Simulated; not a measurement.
# Ag4Si12, r2SCAN: a self-consistent calculation at fixed positions

Program: an electronic-structure code (development build), plane waves with its own PAW datasets. The cell is a known structure type with other elements put in, at an estimated volume. It was generated, and needn't be a real material.

## Input

Lengths are in Å, energies in eV and positions fractional. Keys for the starting density, mixing and convergence are left out.

```yaml
crystal:
  lattice:
    - [0.0, 7.078454, 0.0]
    - [7.078454, 0.0, 0.0]
    - [3.539227, 3.539227, -5.264166]
  atoms:
    - { symbol: Ag, position: [0.16973, 0.16973, 0.66054] }
    - { symbol: Ag, position: [0.83027, 0.83027, 0.33946] }
    - { symbol: Ag, position: [0.75, 0.25, 0.5] }
    - { symbol: Ag, position: [0.25, 0.75, 0.5] }
    - { symbol: Si, position: [0.42933, 0.42933, 0.77082] }
    - { symbol: Si, position: [0.42933, 0.79985, 0.77082] }
    - { symbol: Si, position: [0.79985, 0.79985, 0.77082] }
    - { symbol: Si, position: [0.79985, 0.42933, 0.77082] }
    - { symbol: Si, position: [0.57067, 0.20015, 0.22918] }
    - { symbol: Si, position: [0.57067, 0.57067, 0.22918] }
    - { symbol: Si, position: [0.20015, 0.57067, 0.22918] }
    - { symbol: Si, position: [0.20015, 0.20015, 0.22918] }
    - { symbol: Si, position: [0.0, 0.3289, 0.0] }
    - { symbol: Si, position: [0.3289, 0.0, 0.0] }
    - { symbol: Si, position: [0.0, 0.6711, 0.0] }
    - { symbol: Si, position: [0.6711, 0.0, 0.0] }
kpoints:
  mp_grid: { grid: [3, 3, 4], shift: [0.0, 0.0, 0.0] }
magnetization:
  spin_polarized: false
scf:
  occupations: { method: fermi_dirac }
  lower_state_search: "off"
hamiltonian:
  pseudopotentials: { kind: paw }
  xc: r2scan
basis:
  ecutwfc: 500
```

## Result

- Free energy: -38074.0238 eV per cell, -2379.6265 eV per atom (its zero depends on the PAW datasets)
- Energy extrapolated to zero smearing: -38073.9063 eV per cell
- Valence electrons: 124
- k-points at the start of the run: 14
- Spin: not polarised

Electrons near each atom are the smooth valence density's integral over a sphere (radii in Å: Ag 1.40, Si 1.40). The spheres may overlap, only waves up to 11 Å⁻¹ are summed, and the values aren't ionic charges.

| Atom | Electrons |
|---|---|
| Ag 1 | 17.99 |
| Ag 2 | 17.99 |
| Ag 3 | 18.05 |
| Ag 4 | 18.05 |
| Si 5 | 3.37 |
| Si 6 | 3.37 |
| Si 7 | 3.37 |
| Si 8 | 3.37 |
| Si 9 | 3.37 |
| Si 10 | 3.37 |
| Si 11 | 3.37 |
| Si 12 | 3.37 |
| Si 13 | 3.47 |
| Si 14 | 3.47 |
| Si 15 | 3.47 |
| Si 16 | 3.47 |

Long-wave Fourier components of the smooth valence density, as its integral over the cell times exp(-iG·r), in electrons:

| h k l | d, Å | Re | Im |
|---|---|---|---|
| 0 1 0 | 5.874 | 12.5 | 0.00 |
| 0 1 1 | 5.874 | 12.5 | 0.00 |
| 1 0 0 | 5.874 | 12.5 | 0.00 |
| 1 0 1 | 5.874 | 12.5 | 0.00 |
| 0 0 1 | 5.264 | -36.9 | 0.00 |
| 1 1 1 | 5.005 | -1.70 | 0.00 |
| 1 -1 0 | 5.005 | -1.70 | 0.00 |
| 1 1 0 | 3.627 | 10.4 | 0.00 |
| 1 -1 1 | 3.627 | 10.4 | 0.00 |
| 1 -1 -1 | 3.627 | 10.4 | 0.00 |
| 1 1 2 | 3.627 | 10.4 | 0.00 |
| 0 2 1 | 3.539 | 49.0 | 0.00 |
| 2 0 1 | 3.539 | 49.0 | 0.00 |
| 0 1 -1 | 3.144 | -22.8 | 0.00 |

This state isn't known to be the ground state.
